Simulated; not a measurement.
# Si2Ni4, PBEsol: a self-consistent calculation at fixed positions

Program: an electronic-structure code (development build), plane waves with its own PAW datasets. The cell is strained, with displaced atoms. It was generated, and needn't be a real material.

## Input

Lengths are in Å, energies in eV and positions fractional. Keys for the starting density, mixing and convergence are left out.

```yaml
crystal:
  lattice:
    - [1.94298, 3.417444, 0.132209]
    - [-1.949613, 3.421274, 0.154758]
    - [-0.029086, 0.213709, 4.912902]
  atoms:
    - { symbol: Si, position: [0.291728, 0.308498, 0.807086] }
    - { symbol: Si, position: [0.678318, 0.676889, 0.2702] }
    - { symbol: Ni, position: [0.971931, 0.980548, 0.991791] }
    - { symbol: Ni, position: [0.034111, 0.955414, 0.532238] }
    - { symbol: Ni, position: [0.324097, 0.233151, 0.280718] }
    - { symbol: Ni, position: [0.66712, 0.699903, 0.762171] }
kpoints:
  mp_grid: { grid: [5, 5, 4], shift: [0.0, 0.5, 0.0] }
magnetization:
  spin_polarized: false
scf:
  occupations: { method: cold, width: 0.0182 }
  lower_state_search: "off"
hamiltonian:
  pseudopotentials: { kind: paw }
  xc: pbesol
basis:
  ecutwfc: 420
```

## Result

- Free energy: -24464.2120 eV per cell, -4077.3687 eV per atom (its zero depends on the PAW datasets)
- Energy extrapolated to zero smearing: -24464.2121 eV per cell
- Valence electrons: 80
- k-points at the start of the run: 51
- Spin: not polarised

Electrons near each atom are the smooth valence density's integral over a sphere (radii in Å: Si 1.40, Ni 1.38). The spheres may overlap, only waves up to 11 Å⁻¹ are summed, and the values aren't ionic charges.

| Atom | Electrons |
|---|---|
| Si 1 | 4.14 |
| Si 2 | 4.29 |
| Ni 3 | 18.19 |
| Ni 4 | 18.13 |
| Ni 5 | 18.50 |
| Ni 6 | 18.46 |

Long-wave Fourier components of the smooth valence density, as its integral over the cell times exp(-iG·r), in electrons:

| h k l | d, Å | Re | Im |
|---|---|---|---|
| 0 0 1 | 4.899 | -0.99 | 4.18 |
| 1 1 0 | 3.410 | 2.84 | -0.74 |
| 0 1 0 | 3.382 | 24.1 | 5.07 |
| 1 0 0 | 3.379 | 13.6 | -1.02 |
| 1 1 1 | 2.918 | 14.1 | 8.35 |
| 0 1 1 | 2.854 | -24.8 | -1.10 |
| 1 0 1 | 2.824 | -20.1 | 10.6 |
| 1 0 -1 | 2.741 | 21.8 | 5.04 |
| 0 1 -1 | 2.718 | 24.4 | 3.25 |
| 1 1 -1 | 2.693 | -11.4 | -4.74 |
| 0 0 2 | 2.450 | -0.88 | 3.37 |
| 1 1 2 | 2.075 | 36.6 | 0.06 |
| 0 1 2 | 2.035 | 25.4 | 0.77 |
| 1 0 2 | 2.014 | 30.4 | -6.11 |

This state isn't known to be the ground state.
